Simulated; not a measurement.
# Cr4Sn7Ta, LDA with spin-orbit coupling: a self-consistent calculation at fixed positions

Program: an electronic-structure code (development build), plane waves with its own PAW datasets. The cell is a crystal's, with a point defect. It was generated, and needn't be a real material.

## Input

Lengths are in Å, energies in eV and positions fractional. Keys for the starting density, mixing and convergence are left out.

```yaml
crystal:
  lattice:
    - [0.055662, 5.315333, -0.040016]
    - [-0.078923, -2.725614, 8.894042]
    - [4.577673, 2.706167, -0.046226]
  atoms:
    - { symbol: Cr, position: [0.921548, 0.756349, 0.975704] }
    - { symbol: Cr, position: [0.147734, 0.263476, 0.013833] }
    - { symbol: Cr, position: [0.344317, 0.720923, 0.489427] }
    - { symbol: Cr, position: [0.130796, 0.245921, 0.495129] }
    - { symbol: Sn, position: [0.583852, 0.171584, 0.040294] }
    - { symbol: Ta, position: [0.401816, 0.8221, 0.029015] }
    - { symbol: Sn, position: [0.639315, 0.321759, 0.53577] }
    - { symbol: Sn, position: [0.833311, 0.636592, 0.519204] }
    - { symbol: Sn, position: [0.83124, 0.008487, 0.339625] }
    - { symbol: Sn, position: [0.168218, 0.007955, 0.659628] }
    - { symbol: Sn, position: [0.395483, 0.489926, 0.18931] }
    - { symbol: Sn, position: [0.085283, 0.477305, 0.828001] }
kpoints:
  mp_grid: { grid: [4, 2, 4], shift: [0.0, 0.0, 0.5] }
magnetization:
  noncollinear: true
  spin_orbit: true
scf:
  occupations: { method: gaussian, width: 0.2437 }
hamiltonian:
  pseudopotentials: { kind: paw_fr }
  xc: lda
basis:
  ecutwfc: 420
```

## Result

- Free energy: -64163.9393 eV per cell, -5346.9949 eV per atom (its zero depends on the PAW datasets)
- Energy extrapolated to zero smearing: -64163.7881 eV per cell
- Valence electrons: 167
- k-points at the start of the run: 16
- Spin: spinor wavefunctions, with every site's spin moment under 0.01 μB

Electrons near each atom are the smooth valence density's integral over a sphere (radii in Å: Cr 1.40, Sn 1.40, Ta 1.40). The spheres may overlap, only waves up to 11 Å⁻¹ are summed, and the values aren't ionic charges.

| Atom | Electrons |
|---|---|
| Cr 1 | 13.59 |
| Cr 2 | 13.89 |
| Cr 3 | 13.77 |
| Cr 4 | 13.91 |
| Sn 5 | 12.51 |
| Ta 6 | 11.08 |
| Sn 7 | 12.59 |
| Sn 8 | 12.50 |
| Sn 9 | 12.42 |
| Sn 10 | 12.44 |
| Sn 11 | 12.64 |
| Sn 12 | 12.56 |

Long-wave Fourier components of the smooth valence density, as its integral over the cell times exp(-iG·r), in electrons:

| h k l | d, Å | Re | Im |
|---|---|---|---|
| 0 1 0 | 8.873 | -5.37 | -6.78 |
| 0 0 1 | 4.549 | -4.12 | -1.64 |
| 1 -1 1 | 4.502 | 12.9 | -5.39 |
| 1 0 1 | 4.461 | 5.39 | 11.8 |
| 0 2 0 | 4.436 | -23.1 | -3.43 |
| 1 -1 0 | 4.412 | 7.74 | 5.77 |
| 1 0 0 | 4.397 | 11.4 | -16.4 |
| 0 1 -1 | 4.067 | 2.57 | 2.99 |
| 0 1 1 | 4.029 | -0.07 | -2.75 |
| 1 -2 1 | 3.680 | -6.48 | -8.75 |
| 1 -2 0 | 3.618 | -5.71 | 7.32 |
| 1 1 1 | 3.614 | -5.53 | 5.99 |
| 1 1 0 | 3.593 | -2.28 | 3.82 |
| 0 2 -1 | 3.194 | -2.21 | 9.07 |

This state isn't known to be the ground state.
